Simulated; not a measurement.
# Ga2Fe2O6, a composed functional: a self-consistent calculation at fixed positions

Program: an electronic-structure code (development build), plane waves with its own PAW datasets. The cell is a known structure type with other elements put in, at an estimated volume. It was generated, and needn't be a real material.

## Input

Lengths are in Å, energies in eV and positions fractional. Keys for the starting density, mixing and convergence are left out.

```yaml
crystal:
  lattice:
    - [2.505147, 4.339037, 0.0]
    - [-2.505147, 4.339037, 0.0]
    - [0.0, -2.892692, 5.232323]
  atoms:
    - { symbol: Ga, position: [0.25, 0.25, 0.75] }
    - { symbol: Ga, position: [0.75, 0.75, 0.25] }
    - { symbol: Fe, position: [0.0, 0.0, 0.0] }
    - { symbol: Fe, position: [0.5, 0.5, 0.5] }
    - { symbol: O, position: [0.5481, 0.9519, 0.75] }
    - { symbol: O, position: [0.25, 0.5481, 0.75] }
    - { symbol: O, position: [0.9519, 0.25, 0.75] }
    - { symbol: O, position: [0.4519, 0.0481, 0.25] }
    - { symbol: O, position: [0.75, 0.4519, 0.25] }
    - { symbol: O, position: [0.0481, 0.75, 0.25] }
kpoints:
  mp_grid: { grid: [4, 4, 4], shift: [0.0, 0.0, 0.5] }
magnetization:
  spin_polarized: false
scf:
  occupations: { method: fermi_dirac, width: 0.1342 }
  lower_state_search: "off"
hamiltonian:
  pseudopotentials: { kind: paw }
  xc: { exchange: r2scan, correlation: pbe }
basis:
  ecutwfc: 500
```

## Result

- Free energy: -19945.7469 eV per cell, -1994.5747 eV per atom (its zero depends on the PAW datasets)
- Energy extrapolated to zero smearing: -19945.4879 eV per cell
- Valence electrons: 94
- k-points at the start of the run: 10
- Spin: not polarised

Electrons near each atom are the smooth valence density's integral over a sphere (radii in Å: Ga 1.40, Fe 1.40, O 0.95). The spheres may overlap, only waves up to 11 Å⁻¹ are summed, and the values aren't ionic charges.

| Atom | Electrons |
|---|---|
| Ga 1 | 16.99 |
| Ga 2 | 16.99 |
| Fe 3 | 15.12 |
| Fe 4 | 15.12 |
| O 5 | 5.95 |
| O 6 | 5.95 |
| O 7 | 5.95 |
| O 8 | 5.95 |
| O 9 | 5.95 |
| O 10 | 5.95 |

Long-wave Fourier components of the smooth valence density, as its integral over the cell times exp(-iG·r), in electrons:

| h k l | d, Å | Re | Im |
|---|---|---|---|
| 0 1 -1 | 3.797 | 1.05 | 0.00 |
| 1 0 -1 | 3.797 | 1.05 | 0.00 |
| 1 1 0 | 3.797 | 1.05 | 0.00 |
| 0 1 1 | 2.910 | 43.3 | 0.00 |
| 1 0 1 | 2.910 | 43.3 | 0.00 |
| 1 1 -2 | 2.910 | 43.3 | 0.00 |
| 0 0 2 | 2.616 | -20.7 | 0.00 |
| 1 -1 0 | 2.505 | 25.1 | 0.00 |
| 1 2 -1 | 2.505 | 25.1 | 0.00 |
| 2 1 -1 | 2.505 | 25.1 | 0.00 |
| 1 -1 1 | 2.260 | -17.6 | 0.00 |
| 1 -1 -1 | 2.260 | 17.6 | 0.00 |
| 1 2 0 | 2.260 | -17.6 | 0.00 |
| 1 2 -2 | 2.260 | 17.6 | 0.00 |

This state isn't known to be the ground state.
